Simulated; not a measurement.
# La2Sb2Sn2Li2Mg2Pd2, r2SCAN: a self-consistent calculation at fixed positions

Program: an electronic-structure code (development build), plane waves with its own PAW datasets. The cell is a stack of two films. It was generated, and needn't be a real material.

## Input

Lengths are in Å, energies in eV and positions fractional. Keys for the starting density, mixing and convergence are left out.

```yaml
crystal:
  lattice:
    - [4.690427, -0.008838, -0.058298]
    - [2.337559, 4.047665, -0.052468]
    - [-0.202209, -0.093392, 16.196944]
  atoms:
    - { symbol: La, position: [0.815077, 0.361548, 0.182168] }
    - { symbol: La, position: [0.110218, 0.660302, 0.404643] }
    - { symbol: Sb, position: [0.119618, 0.671176, 0.062276] }
    - { symbol: Sb, position: [0.466996, 0.937199, 0.309128] }
    - { symbol: Sn, position: [0.382379, 0.712992, 0.717981] }
    - { symbol: Sn, position: [0.71471, 0.060836, 0.9622] }
    - { symbol: Li, position: [0.947274, 0.433365, 0.658997] }
    - { symbol: Li, position: [0.451932, 0.726824, 0.902329] }
    - { symbol: Mg, position: [0.640888, 0.079951, 0.599602] }
    - { symbol: Mg, position: [0.027793, 0.40326, 0.818794] }
    - { symbol: Pd, position: [0.292082, 0.755878, 0.555702] }
    - { symbol: Pd, position: [0.73742, 0.046942, 0.770361] }
kpoints:
  mp_grid: { grid: [5, 5, 2], shift: [0.0, 0.5, 0.5] }
magnetization:
  spin_polarized: false
scf:
  occupations: { method: fermi_dirac }
  lower_state_search: "off"
hamiltonian:
  pseudopotentials: { kind: paw }
  xc: r2scan
basis:
  ecutwfc: 500
```

## Result

- Free energy: -55845.0343 eV per cell, -4653.7529 eV per atom (its zero depends on the PAW datasets)
- Energy extrapolated to zero smearing: -55844.9425 eV per cell
- Valence electrons: 142
- k-points at the start of the run: 25
- Spin: not polarised

Electrons near each atom are the smooth valence density's integral over a sphere (radii in Å: La 1.40, Sb 1.40, Sn 1.40, Li 1.40, Mg 1.40, Pd 1.40). The spheres may overlap, only waves up to 11 Å⁻¹ are summed, and the values aren't ionic charges.

| Atom | Electrons |
|---|---|
| La 1 | 8.12 |
| La 2 | 8.23 |
| Sb 3 | 13.31 |
| Sb 4 | 13.34 |
| Sn 5 | 12.36 |
| Sn 6 | 12.35 |
| Li 7 | 2.80 |
| Li 8 | 2.71 |
| Mg 9 | 8.92 |
| Mg 10 | 8.91 |
| Pd 11 | 17.35 |
| Pd 12 | 17.33 |

Long-wave Fourier components of the smooth valence density, as its integral over the cell times exp(-iG·r), in electrons:

| h k l | d, Å | Re | Im |
|---|---|---|---|
| 0 0 1 | 16.192 | -2.97 | 24.3 |
| 0 0 2 | 8.096 | -10.3 | -6.21 |
| 0 0 3 | 5.397 | 8.20 | -5.47 |
| 1 0 0 | 4.066 | -7.56 | 0.27 |
| 0 1 0 | 4.052 | 17.3 | 23.4 |
| 1 1 0 | 4.052 | 14.2 | 19.8 |
| 0 0 4 | 4.048 | 12.8 | -27.2 |
| 1 0 -1 | 3.958 | 25.4 | 21.1 |
| 1 1 -1 | 3.956 | 5.09 | 0.33 |
| 0 1 -1 | 3.941 | -7.06 | -21.7 |
| 1 0 1 | 3.929 | 5.86 | 14.8 |
| 0 1 1 | 3.920 | -1.43 | -6.93 |
| 1 1 1 | 3.905 | -17.5 | 25.1 |
| 1 1 -2 | 3.664 | 12.5 | 38.8 |

This state isn't known to be the ground state.
